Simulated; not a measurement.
# PbMn3N, a composed functional +U: a self-consistent calculation at fixed positions

Program: an electronic-structure code (development build), plane waves with its own PAW datasets. The cell is a known structure type with other elements put in, then strained and with its atoms displaced. It was generated, and needn't be a real material.

## Input

Lengths are in Å, energies in eV and positions fractional. Keys for the starting density, mixing and convergence are left out.

```yaml
crystal:
  lattice:
    - [4.189029, -0.019985, -0.010229]
    - [-0.019985, 4.176112, 0.007152]
    - [-0.010229, 0.007152, 4.148653]
  atoms:
    - { symbol: Pb, position: [0.037331, 0.013249, 0.988858] }
    - { symbol: Mn, position: [0.981846, 0.551992, 0.512208], spin: 4.5 }
    - { symbol: Mn, position: [0.508947, 0.984948, 0.512848], spin: -4.5 }
    - { symbol: Mn, position: [0.509995, 0.488649, 0.001316], spin: 4.5 }
    - { symbol: "N", position: [0.482814, 0.485632, 0.498759] }
kpoints:
  mp_grid: { grid: [4, 4, 4], shift: [0.5, 0.5, 0.0] }
magnetization:
  spin_polarized: true
scf:
  occupations: { method: fermi_dirac }
  lower_state_search: "off"
hamiltonian:
  pseudopotentials: { kind: paw }
  xc:
    exchange: { pbe: { weight: 1.0, kappa: 0.52, mu: 0.261 } }
    correlation: { pbe: 1.0 }
  hubbard:
    projectors: all-electron-ortho-atomic
    sites: [{ species: Mn, l: d, u: 6.65, j: 0.65 }]
basis:
  ecutwfc: 420
```

## Result

- Free energy: -24051.6165 eV per cell, -4810.3233 eV per atom (its zero depends on the PAW datasets)
- Energy extrapolated to zero smearing: -24051.5955 eV per cell
- Valence electrons: 64
- k-points at the start of the run: 32
- Spin: collinear
- Total spin moment of the cell: about 4.5 μB

Electrons near each atom are the smooth valence density's integral over a sphere (radii in Å: Pb 1.40, Mn 1.40, N 1.02). The spheres may overlap, only waves up to 11 Å⁻¹ are summed, and the values aren't ionic charges. The spin moments are the program's own, from other spheres that don't overlap.

| Atom | Electrons | Spin moment, μB |
|---|---|---|
| Pb 1 | 12.42 | -0.04 |
| Mn 2 | 14.35 | 3.93 |
| Mn 3 | 14.39 | -3.87 |
| Mn 4 | 14.38 | 3.89 |
| N 5 | 5.02 | -0.03 |

Long-wave Fourier components of the smooth valence density, as its integral over the cell times exp(-iG·r), in electrons:

| h k l | d, Å | Re | Im |
|---|---|---|---|
| 1 0 0 | 4.189 | -6.64 | 0.06 |
| 0 1 0 | 4.176 | -5.70 | 2.98 |
| 0 0 1 | 4.149 | -6.27 | 2.46 |
| 1 -1 0 | 2.972 | 1.54 | -5.28 |
| 1 0 -1 | 2.955 | 0.44 | -3.01 |
| 0 1 1 | 2.948 | -0.23 | -4.58 |
| 1 1 0 | 2.943 | 0.36 | 0.25 |
| 1 0 1 | 2.941 | 0.38 | -1.86 |
| 0 1 -1 | 2.938 | 0.36 | -5.98 |
| 1 -1 -1 | 2.423 | 28.2 | 1.40 |
| 1 -1 1 | 2.409 | 28.6 | -0.67 |
| 1 1 -1 | 2.402 | 28.9 | -2.68 |
| 1 1 1 | 2.399 | 28.9 | -4.88 |
| 2 0 0 | 2.094 | 29.6 | -1.64 |

This state isn't known to be the ground state.
